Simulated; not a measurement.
# I4As4Na4, a composed functional: a self-consistent calculation at fixed positions

Program: an electronic-structure code (development build), plane waves with its own PAW datasets. The cell is a known structure type with other elements put in, then strained and with its atoms displaced. It was generated, and needn't be a real material.

## Input

Lengths are in Å, energies in eV and positions fractional. Keys for the starting density, mixing and convergence are left out.

```yaml
crystal:
  lattice:
    - [8.051221, -0.18174, -0.018185]
    - [-0.107255, 4.704126, -0.161237]
    - [-0.019308, -0.290089, 8.487151]
  atoms:
    - { symbol: I, position: [0.373839, 0.726313, 0.049538] }
    - { symbol: I, position: [0.127163, 0.275529, 0.564773] }
    - { symbol: I, position: [0.856957, 0.809966, 0.423737] }
    - { symbol: I, position: [0.626668, 0.336373, 0.948638] }
    - { symbol: As, position: [0.710554, 0.833954, 0.150794] }
    - { symbol: As, position: [0.762977, 0.233178, 0.584318] }
    - { symbol: As, position: [0.224942, 0.785631, 0.410308] }
    - { symbol: As, position: [0.28519, 0.2603, 0.883544] }
    - { symbol: Na, position: [0.503418, 0.759818, 0.690207] }
    - { symbol: Na, position: [0.060968, 0.233491, 0.147481] }
    - { symbol: Na, position: [0.96523, 0.737004, 0.838899] }
    - { symbol: Na, position: [0.565529, 0.224078, 0.310124] }
kpoints:
  mp_grid: { grid: [3, 4, 2], shift: [0.5, 0.5, 0.5] }
magnetization:
  spin_polarized: false
scf:
  occupations: { method: fermi_dirac }
  lower_state_search: "off"
hamiltonian:
  pseudopotentials: { kind: paw }
  xc: { exchange: b88, correlation: lda }
basis:
  ecutwfc: 420
```

## Result

- Free energy: -55991.5691 eV per cell, -4665.9641 eV per atom (its zero depends on the PAW datasets)
- Energy extrapolated to zero smearing: -55991.4519 eV per cell
- Valence electrons: 164
- k-points at the start of the run: 12
- Spin: not polarised

Electrons near each atom are the smooth valence density's integral over a sphere (radii in Å: I 1.40, As 1.40, Na 1.40). The spheres may overlap, only waves up to 11 Å⁻¹ are summed, and the values aren't ionic charges.

| Atom | Electrons |
|---|---|
| I 1 | 15.23 |
| I 2 | 15.13 |
| I 3 | 15.23 |
| I 4 | 15.23 |
| As 5 | 14.07 |
| As 6 | 14.08 |
| As 7 | 13.90 |
| As 8 | 14.01 |
| Na 9 | 8.20 |
| Na 10 | 8.20 |
| Na 11 | 8.15 |
| Na 12 | 8.36 |

Long-wave Fourier components of the smooth valence density, as its integral over the cell times exp(-iG·r), in electrons:

| h k l | d, Å | Re | Im |
|---|---|---|---|
| 0 0 1 | 8.472 | -0.54 | -2.87 |
| 1 0 0 | 8.045 | -4.65 | 3.37 |
| 1 0 -1 | 5.854 | -36.4 | -5.01 |
| 1 0 1 | 5.814 | -21.7 | -5.13 |
| 0 1 0 | 4.692 | 5.47 | -0.99 |
| 0 0 2 | 4.236 | 29.1 | 1.85 |
| 0 1 -1 | 4.229 | -32.2 | 12.3 |
| 1 -1 0 | 4.136 | 6.29 | 9.07 |
| 2 0 0 | 4.022 | -23.5 | -10.5 |
| 0 1 1 | 3.990 | 9.27 | -12.6 |
| 1 1 0 | 3.975 | 3.83 | 5.00 |
| 1 -1 1 | 3.803 | 14.1 | -1.69 |
| 1 0 -2 | 3.759 | -8.54 | -7.90 |
| 1 0 2 | 3.738 | 15.5 | -5.67 |

This state isn't known to be the ground state.
